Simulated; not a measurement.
# Se2Nd2, r2SCAN: a self-consistent calculation at fixed positions

Program: an electronic-structure code (development build), plane waves with its own PAW datasets. The cell is a known structure type with other elements put in, at an estimated volume. It was generated, and needn't be a real material.

## Input

Lengths are in Å, energies in eV and positions fractional. Keys for the starting density, mixing and convergence are left out.

```yaml
crystal:
  lattice:
    - [0.0, 2.967886, 2.967886]
    - [2.967886, 0.0, 2.967886]
    - [5.935772, 5.935772, 0.0]
  atoms:
    - { symbol: Se, position: [0.5, 0.5, 0.25] }
    - { symbol: Se, position: [0.5, 0.5, 0.75] }
    - { symbol: Nd, position: [0.0, 0.0, 0.0], spin: 3.0 }
    - { symbol: Nd, position: [0.0, 0.0, 0.5], spin: 3.0 }
kpoints:
  mp_grid: { grid: [5, 5, 3], shift: [0.5, 0.5, 0.5] }
magnetization:
  spin_polarized: true
scf:
  occupations: { method: fermi_dirac }
hamiltonian:
  pseudopotentials: { kind: paw }
  xc: r2scan
basis:
  ecutwfc: 500
```

## Result

- Free energy: -25656.1073 eV per cell, -6414.0268 eV per atom (its zero depends on the PAW datasets)
- Energy extrapolated to zero smearing: -25656.0391 eV per cell
- Valence electrons: 60
- k-points at the start of the run: 38 (the crystal's symmetry wasn't imposed)
- Spin: collinear
- Total spin moment of the cell: about 7.3 μB

Electrons near each atom are the smooth valence density's integral over a sphere (radii in Å: Se 1.40, Nd 1.40). The spheres may overlap, only waves up to 11 Å⁻¹ are summed, and the values aren't ionic charges. The spin moments are the program's own, from other spheres that don't overlap.

| Atom | Electrons | Spin moment, μB |
|---|---|---|
| Se 1 | 15.30 | -0.04 |
| Se 2 | 15.30 | -0.04 |
| Nd 3 | 11.58 | 3.48 |
| Nd 4 | 11.58 | 3.48 |

Long-wave Fourier components of the smooth valence density, as its integral over the cell times exp(-iG·r), in electrons:

| h k l | d, Å | Re | Im |
|---|---|---|---|
| 0 0 2 | 3.427 | -8.35 | 0.00 |
| 0 1 0 | 3.427 | -8.35 | 0.00 |
| 1 0 0 | 3.427 | -8.35 | 0.00 |
| 1 1 2 | 3.427 | -8.35 | 0.00 |
| 0 1 2 | 2.968 | 34.9 | 0.00 |
| 1 0 2 | 2.968 | 34.9 | 0.00 |
| 1 1 0 | 2.968 | 34.9 | 0.00 |
| 0 1 -2 | 2.099 | 23.6 | 0.00 |
| 1 0 -2 | 2.099 | 23.6 | 0.00 |
| 1 1 4 | 2.099 | 23.6 | 0.00 |
| 1 2 2 | 2.099 | 23.6 | 0.00 |
| 1 -1 0 | 2.099 | 23.6 | 0.00 |
| 2 1 2 | 2.099 | 23.6 | 0.00 |
| 0 1 4 | 1.790 | -8.93 | 0.00 |

A later search on this cell and these settings reached a state 2.3 meV per atom lower, so the state above isn't the ground state. An open f shell has many self-consistent states, and a run often ends in a higher one.
